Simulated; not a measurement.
# Se4La, a composed functional: a self-consistent calculation at fixed positions

Program: an electronic-structure code (development build), plane waves with its own PAW datasets. The system is an isolated atom, molecule or cluster in a periodic box.

## Input

Lengths are in Å, energies in eV and positions fractional. Keys for the starting density, mixing and convergence are left out.

```yaml
crystal:
  lattice:
    - [12.128023, 0.0, 0.0]
    - [0.0, 13.008379, 0.0]
    - [0.0, 0.0, 15.297756]
  atoms:
    - { symbol: Se, position: [0.526448055, 0.353170421, 0.504912956], spin: 0.4 }
    - { symbol: Se, position: [0.61069907, 0.539809226, 0.318231444], spin: 0.4 }
    - { symbol: Se, position: [0.38930093, 0.646829579, 0.468853902], spin: 0.4 }
    - { symbol: Se, position: [0.54061043, 0.5675842, 0.681768556], spin: 0.4 }
    - { symbol: La, position: [0.598995169, 0.565428239, 0.505922594], spin: 0.4 }
kpoints:
  mp_grid: { grid: [1, 1, 1], shift: [0.0, 0.0, 0.0] }
magnetization:
  spin_polarized: true
scf:
  occupations: { method: gaussian, width: 0.0247 }
hamiltonian:
  pseudopotentials: { kind: paw }
  xc: { exchange: r2scan, correlation: pbe }
basis:
  ecutwfc: 500
total_charge: -1
```

## Result

- Free energy: -28176.3370 eV per cell, -5635.2674 eV per atom (its zero depends on the PAW datasets)
- Energy extrapolated to zero smearing: -28176.3370 eV per cell
- Valence electrons: 76
- k-points at the start of the run: 1
- Spin: collinear
- Total spin moment of the cell: about 4.0 μB

Electrons near each atom are the smooth valence density's integral over a sphere (radii in Å: Se 1.40, La 1.40). The spheres may overlap, only waves up to 11 Å⁻¹ are summed, and the values aren't ionic charges. The spin moments are the program's own, from other spheres that don't overlap.

| Atom | Electrons | Spin moment, μB |
|---|---|---|
| Se 1 | 14.76 | 0.80 |
| Se 2 | 14.80 | 0.70 |
| Se 3 | 14.81 | 0.68 |
| Se 4 | 14.85 | 0.58 |
| La 5 | 8.23 | -0.04 |

Long-wave Fourier components of the smooth valence density, as its integral over the cell times exp(-iG·r), in electrons:

| h k l | d, Å | Re | Im |
|---|---|---|---|
| 0 0 1 | 15.298 | -55.0 | -2.26 |
| 0 1 0 | 13.008 | -58.3 | 14.4 |
| 1 0 0 | 12.128 | -63.4 | 12.2 |
| 0 1 1 | 9.910 | 39.8 | -5.77 |
| 0 1 -1 | 9.910 | 39.1 | -9.84 |
| 1 0 1 | 9.504 | 49.2 | -5.16 |
| 1 0 -1 | 9.504 | 42.6 | -2.55 |
| 1 1 0 | 8.871 | 52.3 | -23.1 |
| 1 -1 0 | 8.871 | 44.6 | -4.21 |
| 1 1 1 | 7.674 | -42.0 | 9.91 |
| 1 1 -1 | 7.674 | -35.5 | 9.27 |
| 1 -1 1 | 7.674 | -31.6 | 3.88 |
| 1 -1 -1 | 7.674 | -21.9 | 0.09 |
| 0 0 2 | 7.649 | 17.8 | 4.25 |

This state isn't known to be the ground state.
